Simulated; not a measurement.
# F6CoSn, r2SCAN: a self-consistent calculation at fixed positions

Program: an electronic-structure code (development build), plane waves with its own PAW datasets. The cell is strained, with displaced atoms. It was generated, and needn't be a real material.

## Input

Lengths are in Å, energies in eV and positions fractional. Keys for the starting density, mixing and convergence are left out.

```yaml
crystal:
  lattice:
    - [5.144656, -0.000824, 0.000491]
    - [-2.573042, 4.465577, -0.002597]
    - [0.000913, -2.979194, 4.593186]
  atoms:
    - { symbol: F, position: [0.380674, 0.165807, 0.245999] }
    - { symbol: F, position: [0.98209, 0.451057, 0.246899] }
    - { symbol: F, position: [0.82826, 0.847027, 0.252721] }
    - { symbol: F, position: [0.570658, 0.822169, 0.780047] }
    - { symbol: F, position: [0.957601, 0.572353, 0.73776] }
    - { symbol: F, position: [0.19768, 0.204802, 0.765583] }
    - { symbol: Co, position: [0.505734, 0.986183, 0.509853] }
    - { symbol: Sn, position: [0.984095, 0.995371, 0.986809] }
kpoints:
  mp_grid: { grid: [4, 5, 4], shift: [0.0, 0.5, 0.5] }
magnetization:
  spin_polarized: false
scf:
  occupations: { method: fermi_dirac, width: 0.0361 }
  lower_state_search: "off"
hamiltonian:
  pseudopotentials: { kind: paw }
  xc: r2scan
basis:
  ecutwfc: 500
```

## Result

- Free energy: -16026.7484 eV per cell, -2003.3436 eV per atom (its zero depends on the PAW datasets)
- Energy extrapolated to zero smearing: -16026.7128 eV per cell
- Valence electrons: 73
- k-points at the start of the run: 40
- Spin: not polarised

Electrons near each atom are the smooth valence density's integral over a sphere (radii in Å: F 0.96, Co 1.39, Sn 1.40). The spheres may overlap, only waves up to 11 Å⁻¹ are summed, and the values aren't ionic charges.

| Atom | Electrons |
|---|---|
| F 1 | 6.73 |
| F 2 | 6.67 |
| F 3 | 6.74 |
| F 4 | 6.75 |
| F 5 | 6.77 |
| F 6 | 6.72 |
| Co 7 | 15.55 |
| Sn 8 | 12.97 |

Long-wave Fourier components of the smooth valence density, as the integral over the cell of the density times exp(-iG·r), in electrons:

| h k l | d, Å | Re | Im |
|---|---|---|---|
| 0 0 1 | 4.592 | -2.51 | 1.52 |
| 0 1 -1 | 4.249 | 1.51 | -0.67 |
| 1 -1 0 | 4.241 | -1.08 | 0.65 |
| 1 0 0 | 4.240 | 2.92 | 1.85 |
| 0 1 0 | 3.745 | 22.3 | 1.61 |
| 1 -1 1 | 3.744 | 16.9 | 0.29 |
| 1 0 -1 | 3.743 | 18.0 | 2.17 |
| 0 1 -2 | 2.728 | 20.1 | -0.45 |
| 1 0 1 | 2.725 | 20.9 | -1.86 |
| 1 -1 -1 | 2.724 | 25.1 | 0.30 |
| 1 -2 1 | 2.577 | -0.28 | -6.70 |
| 1 1 -1 | 2.576 | 8.71 | 1.85 |
| 2 -1 0 | 2.572 | 7.95 | -6.06 |
| 1 -1 2 | 2.344 | -8.88 | 7.48 |

This state isn't known to be the ground state. Spin polarisation was switched off, and a magnetic state may lie much lower.
